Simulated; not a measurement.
# Pt2Cu2, PBE: a self-consistent calculation at fixed positions

Program: an electronic-structure code (development build), plane waves with its own PAW datasets. The cell is a crystal's, with a point defect. It was generated, and needn't be a real material.

## Input

Lengths are in Å, energies in eV and positions fractional. Keys for the starting density, mixing and convergence are left out.

```yaml
crystal:
  lattice:
    - [3.72492, -0.022829, -0.041609]
    - [-0.022829, 3.802426, 0.040394]
    - [-0.038573, 0.037447, 3.498726]
  atoms:
    - { symbol: Pt, position: [0.029581, 0.519959, 0.491619] }
    - { symbol: Cu, position: [0.443251, 0.012304, 0.539086] }
    - { symbol: Cu, position: [0.482513, 0.577498, 0.960895] }
    - { symbol: Pt, position: [0.046449, 0.987783, 0.919528] }
kpoints:
  mp_grid: { grid: [5, 5, 5], shift: [0.5, 0.0, 0.5] }
magnetization:
  spin_polarized: false
scf:
  occupations: { method: cold, width: 0.0167 }
  lower_state_search: "off"
hamiltonian:
  pseudopotentials: { kind: paw }
  xc: pbe
basis:
  ecutwfc: 420
```

## Result

- Free energy: -38292.4200 eV per cell, -9573.1050 eV per atom (its zero depends on the PAW datasets)
- Energy extrapolated to zero smearing: -38292.4200 eV per cell
- Valence electrons: 74
- k-points at the start of the run: 63
- Spin: not polarised

Electrons near each atom are the smooth valence density's integral over a sphere (radii in Å: Pt 1.40, Cu 1.40). The spheres may overlap, only waves up to 11 Å⁻¹ are summed, and the values aren't ionic charges.

| Atom | Electrons |
|---|---|
| Pt 1 | 17.55 |
| Cu 2 | 19.92 |
| Cu 3 | 19.40 |
| Pt 4 | 17.92 |

Long-wave Fourier components of the smooth valence density, as its integral over the cell times exp(-iG·r), in electrons:

| h k l | d, Å | Re | Im |
|---|---|---|---|
| 0 1 0 | 3.802 | 1.86 | 8.86 |
| 1 0 0 | 3.724 | -5.71 | -13.4 |
| 0 0 1 | 3.498 | -1.53 | 12.9 |
| 1 -1 0 | 2.676 | -1.75 | -0.95 |
| 1 1 0 | 2.645 | -0.17 | -7.93 |
| 0 1 1 | 2.601 | -8.87 | 12.0 |
| 1 0 -1 | 2.578 | -4.81 | 5.04 |
| 0 1 -1 | 2.547 | -5.85 | 1.29 |
| 1 0 1 | 2.522 | 0.64 | -0.05 |
| 1 -1 -1 | 2.158 | 32.4 | 5.34 |
| 1 1 -1 | 2.111 | 31.6 | -8.06 |
| 1 1 1 | 2.109 | 36.9 | -0.95 |
| 1 -1 1 | 2.095 | 33.0 | 11.9 |
| 0 2 0 | 1.901 | 28.3 | -11.2 |

This state isn't known to be the ground state.
